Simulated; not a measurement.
# K2F6RhNa, a composed functional: a self-consistent calculation at fixed positions

Program: an electronic-structure code (development build), plane waves with its own PAW datasets. The cell is a slab in vacuum. It was generated, and needn't be a real material.

## Input

Lengths are in Å, energies in eV and positions fractional. Keys for the starting density, mixing and convergence are left out.

```yaml
crystal:
  lattice:
    - [5.896494, 0.0, 0.0]
    - [2.984922, -5.151462, 0.0]
    - [0.0, 0.0, 20.5779143]
  atoms:
    - { symbol: K, position: [0.29115, 0.299905, 0.41424614] }
    - { symbol: K, position: [0.943083, 0.980086, 0.53324845] }
    - { symbol: F, position: [0.806165, 0.276612, 0.41306422] }
    - { symbol: F, position: [0.444194, 0.455467, 0.53556587] }
    - { symbol: F, position: [0.449747, 0.98228, 0.53580732] }
    - { symbol: F, position: [0.796381, 0.807585, 0.4161769] }
    - { symbol: F, position: [0.291948, 0.797511, 0.41864291] }
    - { symbol: F, position: [0.973816, 0.450631, 0.53746539] }
    - { symbol: Rh, position: [0.287079, 0.312226, 0.58693579] }
    - { symbol: Na, position: [0.621243, 0.640839, 0.47516687] }
kpoints:
  mp_grid: { grid: [4, 4, 1], shift: [0.5, 0.0, 0.0] }
magnetization:
  spin_polarized: false
scf:
  occupations: { method: cold, width: 0.01 }
  lower_state_search: "off"
hamiltonian:
  pseudopotentials: { kind: paw }
  xc: { exchange: b88, correlation: vwn5 }
efield:
  axis: 3
  dipole_correction: true
basis:
  ecutwfc: 420
```

## Result

- Free energy: -16012.4279 eV per cell, -1601.2428 eV per atom (its zero depends on the PAW datasets)
- Energy extrapolated to zero smearing: -16012.4277 eV per cell
- Valence electrons: 86
- k-points at the start of the run: 8
- Spin: not polarised

Electrons near each atom are the smooth valence density's integral over a sphere (radii in Å: K 1.40, F 0.96, Rh 1.40, Na 1.40). The spheres may overlap, only waves up to 11 Å⁻¹ are summed, and the values aren't ionic charges.

| Atom | Electrons |
|---|---|
| K 1 | 7.79 |
| K 2 | 7.81 |
| F 3 | 6.55 |
| F 4 | 6.73 |
| F 5 | 6.69 |
| F 6 | 6.57 |
| F 7 | 6.58 |
| F 8 | 6.72 |
| Rh 9 | 16.39 |
| Na 10 | 8.71 |

Long-wave Fourier components of the smooth valence density, as its integral over the cell times exp(-iG·r), in electrons:

| h k l | d, Å | Re | Im |
|---|---|---|---|
| 0 0 1 | 20.578 | -77.8 | -1.41 |
| 0 0 2 | 10.289 | 56.1 | 1.54 |
| 0 0 3 | 6.859 | -27.7 | 0.51 |
| 0 1 0 | 5.152 | -8.36 | -9.74 |
| 0 0 4 | 5.144 | 0.86 | -4.84 |
| 1 1 0 | 5.133 | -12.2 | 2.79 |
| 1 0 0 | 5.102 | -7.64 | -9.63 |
| 0 1 1 | 4.997 | 15.2 | 5.02 |
| 0 1 -1 | 4.997 | -0.07 | 10.0 |
| 1 1 1 | 4.981 | 5.19 | -7.68 |
| 1 1 -1 | 4.981 | 15.5 | 4.78 |
| 1 0 1 | 4.952 | 15.2 | 6.41 |
| 1 0 -1 | 4.952 | -0.80 | 8.72 |
| 0 1 2 | 4.606 | -18.7 | 2.21 |

This state isn't known to be the ground state.
